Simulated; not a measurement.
# Pb4Mg4Ba2, r2SCAN: a self-consistent calculation at fixed positions

Program: an electronic-structure code (development build), plane waves with its own PAW datasets. The cell is strained, with displaced atoms. It was generated, and needn't be a real material.

## Input

Lengths are in Å, energies in eV and positions fractional. Keys for the starting density, mixing and convergence are left out.

```yaml
crystal:
  lattice:
    - [4.900101, -0.009222, 0.024811]
    - [-0.009222, 4.707736, -0.042688]
    - [0.060093, -0.10339, 12.022078]
  atoms:
    - { symbol: Pb, position: [0.988943, 0.521339, 0.868139] }
    - { symbol: Pb, position: [0.493347, 0.987311, 0.130005] }
    - { symbol: Mg, position: [0.990488, 0.009643, 0.00556] }
    - { symbol: Mg, position: [0.506201, 0.494928, 0.000637] }
    - { symbol: Mg, position: [0.994516, 0.498886, 0.622237] }
    - { symbol: Mg, position: [0.512001, 0.006825, 0.371872] }
    - { symbol: Ba, position: [0.984811, 0.492099, 0.252073] }
    - { symbol: Ba, position: [0.493882, 0.992243, 0.744285] }
    - { symbol: Pb, position: [0.012453, 0.992272, 0.49806] }
    - { symbol: Pb, position: [0.489797, 0.499935, 0.500933] }
kpoints:
  mp_grid: { grid: [4, 4, 2], shift: [0.5, 0.5, 0.0] }
magnetization:
  spin_polarized: false
scf:
  occupations: { method: fermi_dirac }
  lower_state_search: "off"
hamiltonian:
  pseudopotentials: { kind: paw }
  xc: r2scan
basis:
  ecutwfc: 500
```

## Result

- Free energy: -67322.3765 eV per cell, -6732.2377 eV per atom (its zero depends on the PAW datasets)
- Energy extrapolated to zero smearing: -67322.3258 eV per cell
- Valence electrons: 116
- k-points at the start of the run: 16
- Spin: not polarised

Electrons near each atom are the smooth valence density's integral over a sphere (radii in Å: Pb 1.40, Mg 1.40, Ba 1.40). The spheres may overlap, only waves up to 11 Å⁻¹ are summed, and the values aren't ionic charges.

| Atom | Electrons |
|---|---|
| Pb 1 | 12.26 |
| Pb 2 | 12.29 |
| Mg 3 | 8.94 |
| Mg 4 | 8.95 |
| Mg 5 | 9.04 |
| Mg 6 | 9.02 |
| Ba 7 | 7.37 |
| Ba 8 | 7.37 |
| Pb 9 | 12.23 |
| Pb 10 | 12.23 |

Long-wave Fourier components of the smooth valence density, as its integral over the cell times exp(-iG·r), in electrons:

| h k l | d, Å | Re | Im |
|---|---|---|---|
| 0 0 1 | 12.020 | -3.26 | -0.61 |
| 0 0 2 | 6.010 | 24.9 | -0.89 |
| 1 0 0 | 4.900 | -0.04 | 0.89 |
| 0 1 0 | 4.707 | 0.03 | 1.60 |
| 1 0 1 | 4.553 | 0.00 | 16.8 |
| 1 0 -1 | 4.522 | -0.39 | -13.1 |
| 0 1 -1 | 4.410 | 1.43 | 16.2 |
| 0 1 1 | 4.357 | -0.99 | -15.2 |
| 0 0 3 | 4.007 | -6.62 | -0.72 |
| 1 0 2 | 3.817 | -1.02 | 2.66 |
| 1 0 -2 | 3.779 | 1.67 | -4.28 |
| 0 1 -2 | 3.738 | -0.16 | 3.09 |
| 0 1 2 | 3.675 | -0.63 | -3.74 |
| 1 -1 0 | 3.401 | -8.17 | -1.68 |

This state isn't known to be the ground state.
